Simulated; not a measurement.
# Tl2Na2, PBE: a self-consistent calculation at fixed positions

Program: an electronic-structure code (development build), plane waves with its own PAW datasets. The cell is strained, with displaced atoms. It was generated, and needn't be a real material.

## Input

Lengths are in Å, energies in eV and positions fractional. Keys for the starting density, mixing and convergence are left out.

```yaml
crystal:
  lattice:
    - [0.08401, 3.781631, 3.776543]
    - [3.904861, 0.163591, 3.696962]
    - [3.955303, 3.752492, 0.113149]
  atoms:
    - { symbol: Tl, position: [0.566921, 0.439617, 0.511035] }
    - { symbol: Tl, position: [0.833064, 0.681116, 0.684191] }
    - { symbol: Na, position: [0.031313, 0.976111, 0.933602] }
    - { symbol: Na, position: [0.278829, 0.192574, 0.265324] }
kpoints:
  mp_grid: { grid: [4, 4, 4], shift: [0.5, 0.5, 0.0] }
magnetization:
  spin_polarized: false
scf:
  occupations: { method: fermi_dirac }
  lower_state_search: "off"
hamiltonian:
  pseudopotentials: { kind: paw }
  xc: pbe
basis:
  ecutwfc: 420
```

## Result

- Free energy: -25861.3582 eV per cell, -6465.3395 eV per atom (its zero depends on the PAW datasets)
- Energy extrapolated to zero smearing: -25861.3382 eV per cell
- Valence electrons: 44
- k-points at the start of the run: 32
- Spin: not polarised

Electrons near each atom are the smooth valence density's integral over a sphere (radii in Å: Tl 1.40, Na 1.40). The spheres may overlap, only waves up to 11 Å⁻¹ are summed, and the values aren't ionic charges.

| Atom | Electrons |
|---|---|
| Tl 1 | 11.30 |
| Tl 2 | 11.30 |
| Na 3 | 8.30 |
| Na 4 | 8.29 |

Long-wave Fourier components of the smooth valence density, as its integral over the cell times exp(-iG·r), in electrons:

| h k l | d, Å | Re | Im |
|---|---|---|---|
| 1 1 1 | 4.468 | -0.06 | 2.24 |
| 1 0 0 | 4.340 | 2.11 | 3.18 |
| 0 0 1 | 4.285 | -6.90 | 4.75 |
| 0 1 0 | 4.210 | -2.47 | -0.89 |
| 0 1 1 | 3.886 | 1.64 | -1.86 |
| 1 0 1 | 3.680 | -0.84 | 0.51 |
| 1 1 0 | 3.676 | 0.14 | -1.22 |
| 1 1 2 | 2.720 | 21.4 | 7.44 |
| 1 2 1 | 2.681 | 21.3 | 11.6 |
| 2 1 1 | 2.671 | 23.5 | -3.71 |
| 1 0 -1 | 2.661 | 20.5 | -11.0 |
| 1 -1 0 | 2.626 | 18.7 | -14.3 |
| 0 1 -1 | 2.536 | 22.0 | 3.63 |
| 1 2 2 | 2.360 | -4.00 | 0.16 |

This state isn't known to be the ground state.
